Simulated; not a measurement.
# GdRh, r2SCAN0: a self-consistent calculation at fixed positions

Program: an electronic-structure code (development build), plane waves with its own PAW datasets. The cell matches entry 1523669 of the Crystallography Open Database, at 1.016 times its volume per atom.

## Input

Lengths are in Å, energies in eV and positions fractional. Keys for the starting density, mixing and convergence are left out.

```yaml
crystal:
  lattice:
    - [3.4531, 0.0, 0.0]
    - [0.0, 3.4531, 0.0]
    - [0.0, 0.0, 3.4531]
  atoms:
    - { symbol: Gd, position: [0.0, 0.0, 0.0] }
    - { symbol: Rh, position: [0.5, 0.5, 0.5] }
kpoints:
  mp_grid: { grid: [3, 3, 3], shift: [0, 0, 0] }
magnetization:
  spin_polarized: false
scf:
  occupations: { method: gaussian, width: 0.0221 }
hamiltonian:
  pseudopotentials: { kind: paw }
  xc: r2scan0
basis:
  ecutwfc: 500
```

## Result

The hybrid ran on the mesh above. Its free energy and density were then corrected to a 5×5×5 mesh, by adding the change that an r2SCAN run showed between the two meshes.

- Free energy: -15748.8100 eV per cell, -7874.4050 eV per atom (its zero depends on the PAW datasets)
- Valence electrons: 35
- Spin: not polarised

Electrons near each atom are the smooth valence density's integral over a sphere (radii in Å: Gd 1.40, Rh 1.40). The spheres may overlap, only waves up to 11 Å⁻¹ are summed, and the values aren't ionic charges.

| Atom | Electrons |
|---|---|
| Gd 1 | 15.91 |
| Rh 2 | 16.30 |

Long-wave Fourier components of the smooth valence density, as its integral over the cell times exp(-iG·r), in electrons:

| h k l | d, Å | Re | Im |
|---|---|---|---|
| 0 0 1 | 3.453 | -0.29 | 0.00 |
| 0 1 0 | 3.453 | -0.29 | 0.00 |
| 1 0 0 | 3.453 | -0.28 | 0.00 |
| 0 1 1 | 2.442 | 17.4 | 0.00 |
| 0 1 -1 | 2.442 | 17.4 | 0.00 |
| 1 0 1 | 2.442 | 17.4 | 0.00 |
| 1 0 -1 | 2.442 | 17.3 | 0.00 |
| 1 1 0 | 2.442 | 17.4 | 0.00 |
| 1 -1 0 | 2.442 | 17.3 | 0.00 |
| 1 1 1 | 1.994 | 0.03 | 0.00 |
| 1 1 -1 | 1.994 | 0.05 | 0.00 |
| 1 -1 1 | 1.994 | 0.03 | 0.00 |
| 1 -1 -1 | 1.994 | 0.03 | 0.00 |
| 0 0 2 | 1.727 | 10.2 | 0.00 |

This state isn't known to be the ground state.
